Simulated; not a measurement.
# TmSi2Co2, PBE: a self-consistent calculation at fixed positions

Program: an electronic-structure code (development build), plane waves with its own PAW datasets. The cell is a known structure type with other elements put in, then strained and with its atoms displaced. It was generated, and needn't be a real material.

## Input

Lengths are in Å, energies in eV and positions fractional. Keys for the starting density, mixing and convergence are left out.

```yaml
crystal:
  lattice:
    - [0.006944, 4.16828, -0.013457]
    - [4.140669, 0.006944, 0.018363]
    - [2.052819, 2.102992, -4.719566]
  atoms:
    - { symbol: Tm, position: [0.007421, 0.98176, 0.014839], spin: 2, spin_axis: [0.28971, 0.68756, -0.66583] }
    - { symbol: Si, position: [0.354768, 0.371317, 0.244227] }
    - { symbol: Si, position: [0.589681, 0.635249, 0.751436] }
    - { symbol: Co, position: [0.72753, 0.272897, 0.485531], spin: 3, spin_axis: [-0.39533, 0.13064, 0.9092] }
    - { symbol: Co, position: [0.196613, 0.744124, 0.485235], spin: 3, spin_axis: [0.28971, 0.68756, -0.66583] }
kpoints:
  mp_grid: { grid: [5, 5, 4], shift: [0.5, 0.5, 0.5] }
magnetization:
  noncollinear: true
  spin_orbit: false
scf:
  occupations: { method: fermi_dirac }
hamiltonian:
  pseudopotentials: { kind: paw }
  xc: pbe
basis:
  ecutwfc: 420
```

## Result

- Free energy: -24438.4265 eV per cell, -4887.6853 eV per atom (its zero depends on the PAW datasets)
- Energy extrapolated to zero smearing: -24438.2709 eV per cell
- Valence electrons: 65
- k-points at the start of the run: 50
- Spin: spinor wavefunctions
- Total spin moment of the cell: about (0.5, 1.6, -1.1) μB

Electrons near each atom are the smooth valence density's integral over a sphere (radii in Å: Tm 1.40, Si 1.40, Co 1.39). The spheres may overlap, only waves up to 11 Å⁻¹ are summed, and the values aren't ionic charges. The spin moments are the program's own, under a smooth weight round each atom that overlaps its neighbours', so an atom can show some of a neighbour's spin and they needn't add up to the total.

| Atom | Electrons | Spin moment (x, y, z), μB |
|---|---|---|
| Tm 1 | 20.81 | 0.34, 1.14, -0.78 |
| Si 2 | 3.69 | 0.00, -0.01, 0.00 |
| Si 3 | 3.58 | 0.00, -0.01, 0.00 |
| Co 4 | 16.77 | 0.07, 0.25, -0.17 |
| Co 5 | 16.77 | 0.07, 0.24, -0.17 |

Long-wave Fourier components of the smooth valence density, as its integral over the cell times exp(-iG·r), in electrons:

| h k l | d, Å | Re | Im |
|---|---|---|---|
| 0 0 1 | 4.722 | -10.5 | -4.54 |
| 1 0 1 | 3.822 | 12.5 | -3.88 |
| 0 1 0 | 3.804 | 12.6 | 2.22 |
| 1 0 0 | 3.804 | 17.7 | -0.68 |
| 0 1 1 | 3.780 | 17.5 | 0.50 |
| 1 1 1 | 2.942 | -6.07 | -6.79 |
| 1 -1 0 | 2.933 | -6.63 | -9.31 |
| 1 0 2 | 2.520 | 16.5 | -2.17 |
| 0 1 -1 | 2.517 | 16.5 | 2.57 |
| 1 0 -1 | 2.504 | 12.5 | 0.43 |
| 1 -1 1 | 2.503 | 34.5 | 4.98 |
| 1 1 0 | 2.499 | 35.8 | 5.05 |
| 1 1 2 | 2.495 | 34.6 | 6.38 |
| 0 1 2 | 2.495 | 12.5 | -1.27 |

This state isn't known to be the ground state. An open f shell has many self-consistent states, and a run often ends in a higher one.
